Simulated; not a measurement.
# Pd2, a composed functional: a self-consistent calculation at fixed positions

Program: an electronic-structure code (development build), plane waves with its own PAW datasets. The cell is a known structure type with other elements put in, at an estimated volume. It was generated, and needn't be a real material.

## Input

Lengths are in Å, energies in eV and positions fractional. Keys for the starting density, mixing and convergence are left out.

```yaml
crystal:
  lattice:
    - [2.591285, 0.0, 0.0]
    - [-1.295643, 2.244121, 0.0]
    - [0.0, 0.0, 4.143428]
  atoms:
    - { symbol: Pd, position: [0.33333, 0.66667, 0.25] }
    - { symbol: Pd, position: [0.66666, 0.33333, 0.75] }
kpoints:
  mp_grid: { grid: [8, 8, 4], shift: [0.0, 0.0, 0.0] }
magnetization:
  spin_polarized: false
scf:
  occupations: { method: fermi_dirac }
  lower_state_search: "off"
hamiltonian:
  pseudopotentials: { kind: paw }
  xc: { exchange: { rpw86: 0.78, rpbe: 0.22 }, correlation: pbe }
basis:
  ecutwfc: 420
```

## Result

- Free energy: -14017.3298 eV per cell, -7008.6649 eV per atom (its zero depends on the PAW datasets)
- Energy extrapolated to zero smearing: -14017.2707 eV per cell
- Valence electrons: 36
- k-points at the start of the run: 30
- Spin: not polarised

Electrons near each atom are the smooth valence density's integral over a sphere (radii in Å: Pd 1.40). The spheres may overlap, only waves up to 11 Å⁻¹ are summed, and the values aren't ionic charges.

| Atom | Electrons |
|---|---|
| Pd 1 | 17.94 |
| Pd 2 | 17.94 |

Long-wave Fourier components of the smooth valence density, as its integral over the cell times exp(-iG·r), in electrons:

| h k l | d, Å | Re | Im |
|---|---|---|---|
| 0 1 0 | 2.244 | -8.68 | 0.00 |
| 1 0 0 | 2.244 | -8.68 | 0.00 |
| 1 -1 0 | 2.244 | -8.68 | 0.00 |
| 0 0 2 | 2.072 | -15.6 | 0.00 |
| 0 1 1 | 1.973 | 12.6 | 0.00 |
| 0 1 -1 | 1.973 | -12.6 | 0.00 |
| 1 0 1 | 1.973 | -12.6 | 0.00 |
| 1 0 -1 | 1.973 | 12.6 | 0.00 |
| 1 -1 1 | 1.973 | 12.6 | 0.00 |
| 1 -1 -1 | 1.973 | -12.6 | 0.00 |
| 1 -1 2 | 1.522 | 4.39 | 0.00 |
| 1 -1 -2 | 1.522 | 4.39 | 0.00 |
| 0 1 2 | 1.522 | 4.39 | 0.00 |
| 0 1 -2 | 1.522 | 4.39 | 0.00 |

This state isn't known to be the ground state.
